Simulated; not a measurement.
# La4PbZn10, a composed functional: a self-consistent calculation at fixed positions

Program: an electronic-structure code (development build), plane waves with its own PAW datasets. The cell is a crystal's, with a point defect. It was generated, and needn't be a real material.

## Input

Lengths are in Å, energies in eV and positions fractional. Keys for the starting density, mixing and convergence are left out.

```yaml
crystal:
  lattice:
    - [4.394555, 0.053488, 0.012445]
    - [2.098421, -8.722681, 0.135205]
    - [-0.025061, 0.140526, -8.98154]
  atoms:
    - { symbol: La, position: [0.793922, 0.416044, 0.756396] }
    - { symbol: La, position: [0.211114, 0.591765, 0.240744] }
    - { symbol: La, position: [0.008113, 0.013772, 0.993843] }
    - { symbol: La, position: [0.009908, 0.002478, 0.492085] }
    - { symbol: Pb, position: [0.533517, 0.891586, 0.260842] }
    - { symbol: Zn, position: [0.194529, 0.625882, 0.89525] }
    - { symbol: Zn, position: [0.795196, 0.369025, 0.399487] }
    - { symbol: Zn, position: [0.810299, 0.377254, 0.104157] }
    - { symbol: Zn, position: [0.203466, 0.638148, 0.607692] }
    - { symbol: Zn, position: [0.359162, 0.312121, 0.991607] }
    - { symbol: Zn, position: [0.654019, 0.696096, 0.485249] }
    - { symbol: Zn, position: [0.65886, 0.686697, 0.020315] }
    - { symbol: Zn, position: [0.326699, 0.317469, 0.509488] }
    - { symbol: Zn, position: [0.580572, 0.796235, 0.754404] }
    - { symbol: Zn, position: [0.369079, 0.213562, 0.249074] }
kpoints:
  mp_grid: { grid: [4, 2, 2], shift: [0.0, 0.0, 0.0] }
magnetization:
  spin_polarized: false
scf:
  occupations: { method: fermi_dirac }
  lower_state_search: "off"
hamiltonian:
  pseudopotentials: { kind: paw }
  xc: { exchange: { b88: 0.85, rpw86: 0.15 }, correlation: pbe }
basis:
  ecutwfc: 420
```

## Result

- Free energy: -70390.0873 eV per cell, -4692.6725 eV per atom (its zero depends on the PAW datasets)
- Energy extrapolated to zero smearing: -70389.9383 eV per cell
- Valence electrons: 178
- k-points at the start of the run: 12
- Spin: not polarised

Electrons near each atom are the smooth valence density's integral over a sphere (radii in Å: La 1.40, Pb 1.40, Zn 1.40). The spheres may overlap, only waves up to 11 Å⁻¹ are summed, and the values aren't ionic charges.

| Atom | Electrons |
|---|---|
| La 1 | 8.27 |
| La 2 | 8.30 |
| La 3 | 8.12 |
| La 4 | 8.16 |
| Pb 5 | 12.28 |
| Zn 6 | 11.40 |
| Zn 7 | 11.35 |
| Zn 8 | 11.41 |
| Zn 9 | 11.37 |
| Zn 10 | 11.38 |
| Zn 11 | 11.41 |
| Zn 12 | 11.42 |
| Zn 13 | 11.34 |
| Zn 14 | 11.18 |
| Zn 15 | 11.25 |

Long-wave Fourier components of the smooth valence density, as its integral over the cell times exp(-iG·r), in electrons:

| h k l | d, Å | Re | Im |
|---|---|---|---|
| 0 0 1 | 8.978 | 0.40 | -13.8 |
| 0 1 0 | 8.745 | -30.1 | 8.23 |
| 0 1 -1 | 6.362 | 18.4 | 7.44 |
| 0 1 1 | 6.171 | -23.0 | -9.63 |
| 0 0 2 | 4.489 | 19.6 | 1.75 |
| 0 2 0 | 4.372 | -27.2 | 10.7 |
| 1 0 0 | 4.285 | -18.6 | -1.25 |
| 1 1 0 | 4.238 | -12.3 | -8.04 |
| 0 1 -2 | 4.044 | -12.2 | -10.2 |
| 0 2 -1 | 3.979 | -8.45 | -2.09 |
| 0 1 2 | 3.945 | -11.5 | -4.55 |
| 0 2 1 | 3.885 | 12.5 | -3.97 |
| 1 0 1 | 3.869 | 4.23 | 8.62 |
| 1 0 -1 | 3.865 | -3.86 | -7.02 |

This state isn't known to be the ground state.
